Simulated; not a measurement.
# Br4Be2, LDA: a self-consistent calculation at fixed positions

Program: an electronic-structure code (development build), plane waves with its own PAW datasets. The cell matches entry 1526850 of the Crystallography Open Database, at 0.999 times its volume per atom.

## Input

Lengths are in Å, energies in eV and positions fractional. Keys for the starting density, mixing and convergence are left out.

```yaml
crystal:
  lattice:
    - [0.0, 0.0, 5.540882]
    - [5.566872, 0.0, 0.0]
    - [2.783436, 5.200512, -2.770441]
  atoms:
    - { symbol: Br, position: [0.11501, 0.09919, 0.23002] }
    - { symbol: Br, position: [0.88499, 0.90081, 0.76998] }
    - { symbol: Br, position: [0.38499, 0.32921, 0.76998] }
    - { symbol: Br, position: [0.61501, 0.67079, 0.23002] }
    - { symbol: Be, position: [0.25, 0.0, 0.0] }
    - { symbol: Be, position: [0.75, 0.0, 0.0] }
kpoints:
  mp_grid: { grid: [4, 4, 4], shift: [0.0, 0.0, 0.5] }
magnetization:
  spin_polarized: false
scf:
  occupations: { method: fermi_dirac }
  lower_state_search: "off"
hamiltonian:
  pseudopotentials: { kind: paw }
  xc: lda
basis:
  ecutwfc: 420
```

## Result

- Free energy: -10957.7612 eV per cell, -1826.2935 eV per atom (its zero depends on the PAW datasets)
- Energy extrapolated to zero smearing: -10957.7612 eV per cell
- Valence electrons: 32
- k-points at the start of the run: 17
- Spin: not polarised

Electrons near each atom are the smooth valence density's integral over a sphere (radii in Å: Br 1.40, Be 1.31). The spheres may overlap, only waves up to 11 Å⁻¹ are summed, and the values aren't ionic charges.

| Atom | Electrons |
|---|---|
| Br 1 | 6.15 |
| Br 2 | 6.15 |
| Br 3 | 6.15 |
| Br 4 | 6.15 |
| Be 5 | 2.23 |
| Be 6 | 2.23 |

Long-wave Fourier components of the smooth valence density, as its integral over the cell times exp(-iG·r), in electrons:

| h k l | d, Å | Re | Im |
|---|---|---|---|
| 0 0 1 | 5.200 | 5.10 | 0.00 |
| 0 1 0 | 4.908 | 5.64 | 0.00 |
| 0 1 1 | 4.908 | 5.64 | 0.00 |
| 1 1 1 | 3.134 | -11.9 | 0.00 |
| 1 1 -1 | 3.134 | 11.9 | 0.00 |
| 1 -1 0 | 3.134 | 11.9 | 0.00 |
| 1 -1 -2 | 3.134 | -11.9 | 0.00 |
| 0 1 2 | 2.943 | -0.59 | 0.00 |
| 0 1 -1 | 2.943 | -0.59 | 0.00 |
| 0 2 1 | 2.783 | -7.81 | 0.00 |
| 2 0 -1 | 2.770 | 9.08 | 0.00 |
| 0 0 2 | 2.600 | -7.29 | 0.00 |
| 0 2 0 | 2.454 | -0.42 | 0.00 |
| 0 2 2 | 2.454 | -0.42 | 0.00 |

This state isn't known to be the ground state.
